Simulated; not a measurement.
# SnPdSc, PBE: a self-consistent calculation at fixed positions

Program: an electronic-structure code (development build), plane waves with its own PAW datasets. The cell is a known structure type with other elements put in, then strained and with its atoms displaced. It was generated, and needn't be a real material.

## Input

Lengths are in Å, energies in eV and positions fractional. Keys for the starting density, mixing and convergence are left out.

```yaml
crystal:
  lattice:
    - [0.04801, 3.064982, 3.057406]
    - [3.239901, -0.041452, 3.146868]
    - [3.258181, 3.172725, -0.059733]
  atoms:
    - { symbol: Sn, position: [0.011064, 0.987864, 0.001697] }
    - { symbol: Pd, position: [0.734483, 0.761192, 0.753547] }
    - { symbol: Sc, position: [0.510573, 0.493302, 0.493303] }
kpoints:
  mp_grid: { grid: [5, 5, 5], shift: [0.5, 0.5, 0.5] }
magnetization:
  spin_polarized: false
scf:
  occupations: { method: fermi_dirac }
  lower_state_search: "off"
hamiltonian:
  pseudopotentials: { kind: paw }
  xc: pbe
basis:
  ecutwfc: 420
```

## Result

- Free energy: -15135.2144 eV per cell, -5045.0715 eV per atom (its zero depends on the PAW datasets)
- Energy extrapolated to zero smearing: -15135.1729 eV per cell
- Valence electrons: 43
- k-points at the start of the run: 63
- Spin: not polarised

Electrons near each atom are the smooth valence density's integral over a sphere (radii in Å: Sn 1.40, Pd 1.40, Sc 1.40). The spheres may overlap, only waves up to 11 Å⁻¹ are summed, and the values aren't ionic charges.

| Atom | Electrons |
|---|---|
| Sn 1 | 12.42 |
| Pd 2 | 17.55 |
| Sc 3 | 9.56 |

Long-wave Fourier components of the smooth valence density, as its integral over the cell times exp(-iG·r), in electrons:

| h k l | d, Å | Re | Im |
|---|---|---|---|
| 0 0 1 | 3.726 | 2.54 | 13.1 |
| 0 1 0 | 3.698 | 3.16 | 13.8 |
| 1 1 1 | 3.630 | 2.26 | -13.4 |
| 1 0 0 | 3.558 | 0.85 | 12.9 |
| 0 1 1 | 3.224 | 3.04 | 2.26 |
| 1 0 1 | 3.136 | 2.92 | -1.74 |
| 1 1 0 | 3.129 | 2.91 | -0.43 |
| 1 1 2 | 2.272 | 19.6 | 0.05 |
| 0 1 -1 | 2.270 | 19.6 | 0.11 |
| 1 2 1 | 2.257 | 19.4 | 0.15 |
| 1 0 -1 | 2.234 | 19.2 | 0.16 |
| 1 -1 0 | 2.225 | 18.9 | 0.05 |
| 2 1 1 | 2.164 | 18.4 | 0.20 |
| 0 1 2 | 1.949 | 0.26 | -7.17 |

This state isn't known to be the ground state.
